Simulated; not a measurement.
# P2I6, PBE: a self-consistent calculation at fixed positions

Program: an electronic-structure code (development build), plane waves with its own PAW datasets. The cell is a known structure type with other elements put in, at an estimated volume. It was generated, and needn't be a real material. It carries a charge of -1 e.

## Input

Lengths are in Å, energies in eV and positions fractional. Keys for the starting density, mixing and convergence are left out.

```yaml
crystal:
  lattice:
    - [3.56028, 6.166584, 0.0]
    - [-3.56028, 6.166584, 0.0]
    - [0.0, -4.111056, 7.05865]
  atoms:
    - { symbol: P, position: [0.1985, 0.1985, 0.5955], spin: 0.125 }
    - { symbol: P, position: [0.8015, 0.8015, 0.4045], spin: 0.125 }
    - { symbol: I, position: [0.4307, 0.067, 0.2466], spin: 0.125 }
    - { symbol: I, position: [0.7489, 0.4307, 0.2466], spin: 0.125 }
    - { symbol: I, position: [0.067, 0.7489, 0.2466], spin: 0.125 }
    - { symbol: I, position: [0.5693, 0.933, 0.7534], spin: 0.125 }
    - { symbol: I, position: [0.2511, 0.5693, 0.7534], spin: 0.125 }
    - { symbol: I, position: [0.933, 0.2511, 0.7534], spin: 0.125 }
kpoints:
  mp_grid: { grid: [3, 3, 3], shift: [0.0, 0.0, 0.0] }
magnetization:
  spin_polarized: true
scf:
  occupations: { method: fermi_dirac, width: 0.0397 }
hamiltonian:
  pseudopotentials: { kind: paw }
  xc: pbe
basis:
  ecutwfc: 420
total_charge: -1.0
```

## Result

- Free energy: -46582.7690 eV per cell, -5822.8461 eV per atom (its zero depends on the PAW datasets)
- Energy extrapolated to zero smearing: -46582.7560 eV per cell
- Valence electrons: 113
- k-points at the start of the run: 6
- Spin: collinear
- Total spin moment of the cell: about 0.9 μB

Electrons near each atom are the smooth valence density's integral over a sphere (radii in Å: P 1.39, I 1.40). The spheres may overlap, only waves up to 11 Å⁻¹ are summed, and the values aren't ionic charges. The spin moments are the program's own, from other spheres that don't overlap.

| Atom | Electrons | Spin moment, μB |
|---|---|---|
| P 1 | 4.33 | 0.16 |
| P 2 | 4.33 | 0.16 |
| I 3 | 15.11 | 0.03 |
| I 4 | 15.11 | 0.03 |
| I 5 | 15.11 | 0.03 |
| I 6 | 15.11 | 0.03 |
| I 7 | 15.11 | 0.03 |
| I 8 | 15.11 | 0.03 |

Long-wave Fourier components of the smooth valence density, as the integral over the cell of the density times exp(-iG·r), in electrons:

| h k l | d, Å | Re | Im |
|---|---|---|---|
| 0 0 1 | 7.059 | -4.80 | 0.00 |
| 1 1 -1 | 5.921 | 2.32 | 0.00 |
| 0 1 0 | 5.921 | 2.32 | 0.00 |
| 1 0 0 | 5.921 | 2.32 | 0.00 |
| 1 1 0 | 5.329 | -10.3 | 0.00 |
| 0 1 -1 | 5.329 | -10.3 | 0.00 |
| 1 0 -1 | 5.329 | -10.3 | 0.00 |
| 0 1 1 | 4.017 | 5.64 | 0.00 |
| 1 0 1 | 4.017 | 5.64 | 0.00 |
| 1 1 -2 | 4.017 | 5.64 | 0.00 |
| 1 2 -1 | 3.560 | -29.6 | 0.00 |
| 2 1 -1 | 3.560 | -29.6 | 0.00 |
| 1 -1 0 | 3.560 | -29.6 | 0.00 |
| 0 0 2 | 3.529 | -66.9 | 0.00 |

This state isn't known to be the ground state.
